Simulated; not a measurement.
# Ba2Ti2O6, r2SCAN +U: a self-consistent calculation at fixed positions

Program: an electronic-structure code (development build), plane waves with its own PAW datasets. The cell matches entry 2100859 of the Crystallography Open Database, at 0.983 times its volume per atom.

## Input

Lengths are in Å, energies in eV and positions fractional. Keys for the starting density, mixing and convergence are left out.

```yaml
crystal:
  lattice:
    - [3.97693029, 0.0, 0.0]
    - [0.0, 7.95386059, 0.0]
    - [0.0, 0.0, 3.99502623]
  atoms:
    - { symbol: Ba, position: [0.0, 0.0, 0.0] }
    - { symbol: Ba, position: [0.0, 0.5, 0.0] }
    - { symbol: Ti, position: [0.5, 0.25, 0.49] }
    - { symbol: Ti, position: [0.5, 0.75, 0.49] }
    - { symbol: O, position: [0.5, 0.25, 0.019] }
    - { symbol: O, position: [0.5, 0.75, 0.019] }
    - { symbol: O, position: [0.5, 0.0, 0.517] }
    - { symbol: O, position: [0.5, 0.5, 0.517] }
    - { symbol: O, position: [0.0, 0.25, 0.517] }
    - { symbol: O, position: [0.0, 0.75, 0.517] }
kpoints:
  mp_grid: { grid: [5, 3, 5], shift: [0.5, 0.0, 0.0] }
magnetization:
  spin_polarized: true
scf:
  occupations: { method: fermi_dirac }
hamiltonian:
  pseudopotentials: { kind: paw }
  xc: r2scan
  hubbard:
    projectors: all-electron-ortho-atomic
    sites: [{ species: Ti, l: d, u_eff: 4.45 }]
basis:
  ecutwfc: 500
```

## Result

- Free energy: -20360.0831 eV per cell, -2036.0083 eV per atom (its zero depends on the PAW datasets)
- Energy extrapolated to zero smearing: -20360.0831 eV per cell
- Valence electrons: 80
- k-points at the start of the run: 18
- Spin: collinear, with every site's spin moment under 0.01 μB

Electrons near each atom are the smooth valence density's integral over a sphere (radii in Å: Ba 1.40, Ti 1.40, O 0.95). The spheres may overlap, only waves up to 11 Å⁻¹ are summed, and the values aren't ionic charges.

| Atom | Electrons |
|---|---|
| Ba 1 | 7.45 |
| Ba 2 | 7.45 |
| Ti 3 | 11.66 |
| Ti 4 | 11.66 |
| O 5 | 5.79 |
| O 6 | 5.79 |
| O 7 | 5.78 |
| O 8 | 5.78 |
| O 9 | 5.78 |
| O 10 | 5.78 |

Long-wave Fourier components of the smooth valence density, as its integral over the cell times exp(-iG·r), in electrons:

| h k l | d, Å | Re | Im |
|---|---|---|---|
| 0 0 1 | 3.995 | -16.8 | -0.12 |
| 0 2 0 | 3.977 | -16.9 | 0.00 |
| 1 0 0 | 3.977 | -16.9 | 0.00 |
| 0 2 1 | 2.818 | 10.7 | 1.93 |
| 0 2 -1 | 2.818 | 10.7 | -1.93 |
| 1 0 1 | 2.818 | 10.7 | 1.93 |
| 1 0 -1 | 2.818 | 10.7 | -1.93 |
| 1 2 0 | 2.812 | 10.7 | 0.00 |
| 1 -2 0 | 2.812 | 10.7 | 0.00 |
| 1 2 1 | 2.300 | 14.2 | -3.17 |
| 1 2 -1 | 2.300 | 14.2 | 3.17 |
| 1 -2 1 | 2.300 | 14.2 | -3.17 |
| 1 -2 -1 | 2.300 | 14.2 | 3.17 |
| 0 0 2 | 1.998 | 29.1 | -2.92 |

This state isn't known to be the ground state.
